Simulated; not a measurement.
# NSnCa3, PBE with spin-orbit coupling: a self-consistent calculation at fixed positions

Program: an electronic-structure code (development build), plane waves with its own PAW datasets. The cell is a known structure type with other elements put in, then strained and with its atoms displaced. It was generated, and needn't be a real material.

## Input

Lengths are in Å, energies in eV and positions fractional. Keys for the starting density, mixing and convergence are left out.

```yaml
crystal:
  lattice:
    - [5.171598, -0.017315, -0.034085]
    - [-0.017315, 4.969167, 0.079422]
    - [-0.034085, 0.079422, 5.048074]
  atoms:
    - { symbol: "N", position: [0.510487, 0.475059, 0.459849] }
    - { symbol: Sn, position: [0.003896, 0.026879, 0.977363] }
    - { symbol: Ca, position: [0.028354, 0.493998, 0.51182] }
    - { symbol: Ca, position: [0.483833, 0.982336, 0.509149] }
    - { symbol: Ca, position: [0.512276, 0.504753, 0.023752] }
kpoints:
  mp_grid: { grid: [4, 4, 4], shift: [0.5, 0.0, 0.0] }
magnetization:
  noncollinear: true
  spin_orbit: true
scf:
  occupations: { method: fermi_dirac }
hamiltonian:
  pseudopotentials: { kind: paw_fr }
  xc: pbe
basis:
  ecutwfc: 420
```

## Result

- Free energy: -11864.6988 eV per cell, -2372.9398 eV per atom (its zero depends on the PAW datasets)
- Energy extrapolated to zero smearing: -11864.6478 eV per cell
- Valence electrons: 49
- k-points at the start of the run: 32
- Spin: spinor wavefunctions, with every site's spin moment under 0.01 μB

Electrons near each atom are the smooth valence density's integral over a sphere (radii in Å: N 1.02, Sn 1.40, Ca 1.40). The spheres may overlap, only waves up to 11 Å⁻¹ are summed, and the values aren't ionic charges.

| Atom | Electrons |
|---|---|
| N 1 | 4.68 |
| Sn 2 | 12.22 |
| Ca 3 | 8.43 |
| Ca 4 | 8.47 |
| Ca 5 | 8.55 |

Long-wave Fourier components of the smooth valence density, as its integral over the cell times exp(-iG·r), in electrons:

| h k l | d, Å | Re | Im |
|---|---|---|---|
| 1 0 0 | 5.171 | -1.11 | -1.55 |
| 0 0 1 | 5.046 | -1.02 | 0.31 |
| 0 1 0 | 4.967 | -1.17 | -1.85 |
| 1 0 -1 | 3.635 | 6.76 | -1.65 |
| 0 1 1 | 3.597 | 6.85 | 1.96 |
| 1 -1 0 | 3.594 | 7.05 | 1.58 |
| 1 0 1 | 3.588 | 7.28 | 5.19 |
| 1 1 0 | 3.571 | 7.04 | -2.56 |
| 0 1 -1 | 3.485 | 6.51 | -4.31 |
| 1 -1 -1 | 2.973 | 21.5 | 1.67 |
| 1 1 1 | 2.934 | 20.8 | -3.30 |
| 1 1 -1 | 2.896 | 20.2 | -0.70 |
| 1 -1 1 | 2.884 | 20.0 | -0.88 |
| 2 0 0 | 2.586 | 24.3 | -2.19 |

This state isn't known to be the ground state.
